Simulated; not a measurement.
# Li3LaBi2, a composed functional: a self-consistent calculation at fixed positions

Program: an electronic-structure code (development build), plane waves with its own PAW datasets. The cell is strained, with displaced atoms. It was generated, and needn't be a real material.

## Input

Lengths are in Å, energies in eV and positions fractional. Keys for the starting density, mixing and convergence are left out.

```yaml
crystal:
  lattice:
    - [4.577781, -0.000534, 0.001613]
    - [-2.289352, 3.963876, -0.003403]
    - [0.002588, -0.004811, 7.347343]
  atoms:
    - { symbol: Li, position: [0.401082, 0.719416, 0.61553] }
    - { symbol: Li, position: [0.778013, 0.334752, 0.327581] }
    - { symbol: Li, position: [0.930152, 0.94297, 0.456316] }
    - { symbol: La, position: [0.015289, 0.036073, 0.943913] }
    - { symbol: Bi, position: [0.303361, 0.661327, 0.275964] }
    - { symbol: Bi, position: [0.706559, 0.308301, 0.754242] }
kpoints:
  mp_grid: { grid: [5, 5, 3], shift: [0.0, 0.0, 0.0] }
magnetization:
  spin_polarized: false
scf:
  occupations: { method: gaussian, width: 0.03 }
  lower_state_search: "off"
hamiltonian:
  pseudopotentials: { kind: paw }
  xc:
    exchange: { pbe: { weight: 1.0, kappa: 0.519, mu: 0.1797 } }
    correlation: lyp
basis:
  ecutwfc: 420
```

## Result

- Free energy: -31409.3969 eV per cell, -5234.8995 eV per atom (its zero depends on the PAW datasets)
- Energy extrapolated to zero smearing: -31409.3969 eV per cell
- Valence electrons: 50
- k-points at the start of the run: 38
- Spin: not polarised

Electrons near each atom are the smooth valence density's integral over a sphere (radii in Å: Li 1.40, La 1.40, Bi 1.40). The spheres may overlap, only waves up to 11 Å⁻¹ are summed, and the values aren't ionic charges.

| Atom | Electrons |
|---|---|
| Li 1 | 3.00 |
| Li 2 | 3.28 |
| Li 3 | 2.69 |
| La 4 | 8.33 |
| Bi 5 | 13.16 |
| Bi 6 | 13.24 |

Long-wave Fourier components of the smooth valence density, as its integral over the cell times exp(-iG·r), in electrons:

| h k l | d, Å | Re | Im |
|---|---|---|---|
| 0 0 1 | 7.347 | 0.82 | 1.91 |
| 1 -1 0 | 3.965 | -9.64 | 4.10 |
| 1 0 0 | 3.964 | 0.27 | 1.37 |
| 0 1 0 | 3.964 | -2.88 | -1.14 |
| 0 0 2 | 3.674 | -13.9 | 7.88 |
| 1 -1 1 | 3.491 | 15.6 | -1.33 |
| 0 1 -1 | 3.490 | -9.84 | -7.31 |
| 1 0 -1 | 3.489 | 19.1 | 0.05 |
| 1 0 1 | 3.489 | -10.1 | 0.66 |
| 1 -1 -1 | 3.487 | -5.58 | -2.54 |
| 0 1 1 | 3.486 | 18.4 | -0.60 |
| 1 -1 2 | 2.696 | 14.7 | 0.63 |
| 0 1 -2 | 2.696 | 8.62 | 0.71 |
| 1 0 -2 | 2.695 | 8.38 | -5.10 |

This state isn't known to be the ground state.
